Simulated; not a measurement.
# SnVFe2, PBE: a self-consistent calculation at fixed positions

Program: an electronic-structure code (development build), plane waves with its own PAW datasets. The cell is strained, with displaced atoms. It was generated, and needn't be a real material.

## Input

Lengths are in Å, energies in eV and positions fractional. Keys for the starting density, mixing and convergence are left out.

```yaml
crystal:
  lattice:
    - [0.035205, 3.083793, 2.899541]
    - [3.007249, 0.036535, 2.898211]
    - [3.022858, 3.098071, 0.020926]
  atoms:
    - { symbol: Sn, position: [0.024012, 0.989889, 0.998493] }
    - { symbol: V, position: [0.494764, 0.470977, 0.494546] }
    - { symbol: Fe, position: [0.250163, 0.249874, 0.228403] }
    - { symbol: Fe, position: [0.739818, 0.737703, 0.752346] }
kpoints:
  mp_grid: { grid: [5, 5, 5], shift: [0.5, 0.0, 0.5] }
magnetization:
  spin_polarized: false
scf:
  occupations: { method: fermi_dirac }
  lower_state_search: "off"
hamiltonian:
  pseudopotentials: { kind: paw }
  xc: pbe
basis:
  ecutwfc: 420
```

## Result

- Free energy: -17897.3362 eV per cell, -4474.3340 eV per atom (its zero depends on the PAW datasets)
- Energy extrapolated to zero smearing: -17897.2415 eV per cell
- Valence electrons: 59
- k-points at the start of the run: 63
- Spin: not polarised

Electrons near each atom are the smooth valence density's integral over a sphere (radii in Å: Sn 1.40, V 1.40, Fe 1.40). The spheres may overlap, only waves up to 11 Å⁻¹ are summed, and the values aren't ionic charges.

| Atom | Electrons |
|---|---|
| Sn 1 | 12.78 |
| V 2 | 12.40 |
| Fe 3 | 16.06 |
| Fe 4 | 16.07 |

Long-wave Fourier components of the smooth valence density, as the integral over the cell of the density times exp(-iG·r), in electrons:

| h k l | d, Å | Re | Im |
|---|---|---|---|
| 1 1 1 | 3.480 | 0.13 | -3.02 |
| 0 0 1 | 3.447 | 1.85 | -0.11 |
| 1 0 0 | 3.427 | -0.95 | -1.70 |
| 0 1 0 | 3.425 | -0.86 | -1.13 |
| 1 0 1 | 3.072 | -6.49 | -2.77 |
| 0 1 1 | 2.997 | -6.60 | 0.12 |
| 1 1 0 | 2.888 | -6.61 | -0.53 |
| 1 1 2 | 2.163 | 29.3 | 4.76 |
| 1 -1 0 | 2.128 | 29.3 | -2.23 |
| 2 1 1 | 2.112 | 28.6 | 3.27 |
| 0 1 -1 | 2.097 | 28.8 | 0.80 |
| 1 2 1 | 2.087 | 28.1 | 5.36 |
| 1 0 -1 | 2.073 | 28.5 | -1.38 |
| 2 1 2 | 1.851 | 0.41 | -2.44 |

This state isn't known to be the ground state. Spin polarisation was switched off, and a magnetic state may lie much lower.
